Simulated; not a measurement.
# SrO6B2Sb, PBE0: a self-consistent calculation at fixed positions

Program: an electronic-structure code (development build), plane waves with its own PAW datasets. The cell is a known structure type with other elements put in, then strained and with its atoms displaced. It was generated, and needn't be a real material.

## Input

Lengths are in Å, energies in eV and positions fractional. Keys for the starting density, mixing and convergence are left out.

```yaml
crystal:
  lattice:
    - [2.567614, 4.435521, 0.028941]
    - [-2.333386, 4.30029, 0.049759]
    - [-2.435012, 1.439749, 5.727039]
  atoms:
    - { symbol: Sr, position: [0.999562, 0.999857, 0.997928] }
    - { symbol: O, position: [0.468007, 0.205845, 0.741135] }
    - { symbol: O, position: [0.325486, 0.728231, 0.738391] }
    - { symbol: O, position: [0.951794, 0.592158, 0.739465] }
    - { symbol: O, position: [0.532384, 0.7941, 0.265897] }
    - { symbol: O, position: [0.67273, 0.281783, 0.26188] }
    - { symbol: O, position: [0.047293, 0.419953, 0.25681] }
    - { symbol: B, position: [0.267122, 0.474853, 0.791086] }
    - { symbol: B, position: [0.737588, 0.525109, 0.215481] }
    - { symbol: Sb, position: [0.501866, 0.997184, 0.501821] }
kpoints:
  mp_grid: { grid: [3, 3, 2], shift: [0, 0, 0] }
magnetization:
  spin_polarized: false
scf:
  occupations: { method: fermi_dirac }
hamiltonian:
  pseudopotentials: { kind: paw }
  xc: pbe0
basis:
  ecutwfc: 420
```

## Result

The hybrid ran on the mesh above. Its free energy and density were then corrected to a 4×5×3 mesh, by adding the change that a PBE run showed between the two meshes.

- Free energy: -13755.0089 eV per cell, -1375.5009 eV per atom (its zero depends on the PAW datasets)
- Valence electrons: 67
- k-points at the start of the run: 10
- Spin: not polarised

Electrons near each atom are the smooth valence density's integral over a sphere (radii in Å: Sr 1.40, O 0.95, B 1.15, Sb 1.40). The spheres may overlap, only waves up to 11 Å⁻¹ are summed, and the values aren't ionic charges.

| Atom | Electrons |
|---|---|
| Sr 1 | 7.99 |
| O 2 | 5.94 |
| O 3 | 5.94 |
| O 4 | 5.89 |
| O 5 | 5.95 |
| O 6 | 5.95 |
| O 7 | 5.90 |
| B 8 | 5.55 |
| B 9 | 5.67 |
| Sb 10 | 13.10 |

Long-wave Fourier components of the smooth valence density, as its integral over the cell times exp(-iG·r), in electrons:

| h k l | d, Å | Re | Im |
|---|---|---|---|
| 0 0 1 | 5.703 | -5.97 | 0.22 |
| 1 0 0 | 4.237 | -9.87 | 0.17 |
| 1 1 0 | 4.209 | -9.74 | 0.07 |
| 0 1 1 | 4.070 | -9.89 | 0.28 |
| 1 1 1 | 3.916 | 4.91 | 0.33 |
| 1 0 -1 | 3.891 | 5.57 | -0.18 |
| 0 1 0 | 3.727 | 5.20 | 0.56 |
| 1 0 1 | 3.059 | 23.6 | -0.27 |
| 1 1 -1 | 3.026 | 23.3 | 0.25 |
| 0 1 2 | 3.012 | 22.8 | -0.05 |
| 0 0 2 | 2.851 | -15.5 | 0.20 |
| 1 1 2 | 2.717 | 0.52 | 0.20 |
| 1 0 -2 | 2.693 | 0.61 | 0.37 |
| 0 1 -1 | 2.625 | 0.28 | -0.96 |

This state isn't known to be the ground state.
